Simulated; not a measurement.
# CrK3O4, r2SCAN with spin-orbit coupling: a self-consistent calculation at fixed positions

Program: an electronic-structure code (development build), plane waves with its own PAW datasets. The cell is a known structure type with other elements put in, at an estimated volume. It was generated, and needn't be a real material.

## Input

Lengths are in Å, energies in eV and positions fractional. Keys for the starting density, mixing and convergence are left out.

```yaml
crystal:
  lattice:
    - [-2.956526, 2.956526, 4.043411]
    - [2.956526, -2.956526, 4.043411]
    - [2.956526, 2.956526, -4.043411]
  atoms:
    - { symbol: Cr, position: [0.0, 0.0, 0.0], spin: 3, spin_axis: [0.5083, 0.5083, -0.69517] }
    - { symbol: K, position: [0.75, 0.25, 0.5] }
    - { symbol: K, position: [0.25, 0.75, 0.5] }
    - { symbol: O, position: [0.2653, 0.2653, 0.3406] }
    - { symbol: O, position: [0.7347, 0.0753, 0.0] }
    - { symbol: O, position: [0.9247, 0.9247, 0.6594] }
    - { symbol: O, position: [0.0753, 0.7347, 0.0] }
    - { symbol: K, position: [0.5, 0.5, 0.0] }
kpoints:
  mp_grid: { grid: [4, 4, 4], shift: [0.0, 0.0, 0.0] }
magnetization:
  noncollinear: true
  spin_orbit: true
scf:
  occupations: { method: fermi_dirac, width: 0.1095 }
hamiltonian:
  pseudopotentials: { kind: paw_fr }
  xc: r2scan
basis:
  ecutwfc: 500
```

## Result

- Free energy: -10286.3568 eV per cell, -1285.7946 eV per atom (its zero depends on the PAW datasets)
- Energy extrapolated to zero smearing: -10286.3480 eV per cell
- Valence electrons: 65
- k-points at the start of the run: 36
- Spin: spinor wavefunctions
- Total spin moment of the cell: about (0.5, 0.5, -0.7) μB

Electrons near each atom are the smooth valence density's integral over a sphere (radii in Å: Cr 1.40, K 1.40, O 0.95). The spheres may overlap, only waves up to 11 Å⁻¹ are summed, and the values aren't ionic charges. The spin moments are the program's own, under a smooth weight round each atom that overlaps its neighbours', so an atom can show some of a neighbour's spin and they needn't add up to the total.

| Atom | Electrons | Spin moment (x, y, z), μB |
|---|---|---|
| Cr 1 | 17.44 | 0.39, 0.39, -0.54 |
| K 2 | 7.93 | 0.00, 0.00, 0.00 |
| K 3 | 7.93 | 0.00, 0.00, 0.00 |
| O 4 | 5.82 | 0.07, 0.07, -0.09 |
| O 5 | 5.82 | 0.07, 0.07, -0.09 |
| O 6 | 5.82 | 0.07, 0.07, -0.09 |
| O 7 | 5.82 | 0.07, 0.07, -0.09 |
| K 8 | 7.82 | 0.00, 0.00, 0.00 |

Long-wave Fourier components of the smooth valence density, as the integral over the cell of the density times exp(-iG·r), in electrons:

| h k l | d, Å | Re | Im |
|---|---|---|---|
| 0 1 0 | 4.773 | 13.5 | 0.00 |
| 0 1 -1 | 4.773 | 13.5 | 0.00 |
| 1 0 0 | 4.773 | 13.5 | 0.00 |
| 1 0 -1 | 4.773 | 13.5 | 0.00 |
| 0 0 1 | 4.181 | 9.29 | 0.00 |
| 1 -1 0 | 4.181 | 9.29 | 0.00 |
| 1 1 -1 | 4.043 | 12.1 | 0.00 |
| 1 -1 1 | 2.957 | 14.3 | 0.00 |
| 1 -1 -1 | 2.957 | 14.3 | 0.00 |
| 0 2 -1 | 2.907 | 25.2 | -12.9 |
| 1 1 0 | 2.907 | 25.2 | 12.9 |
| 1 1 -2 | 2.907 | 25.2 | 12.9 |
| 2 0 -1 | 2.907 | 25.2 | -12.9 |
| 2 -1 -1 | 2.513 | 0.49 | -6.64 |

This state isn't known to be the ground state.
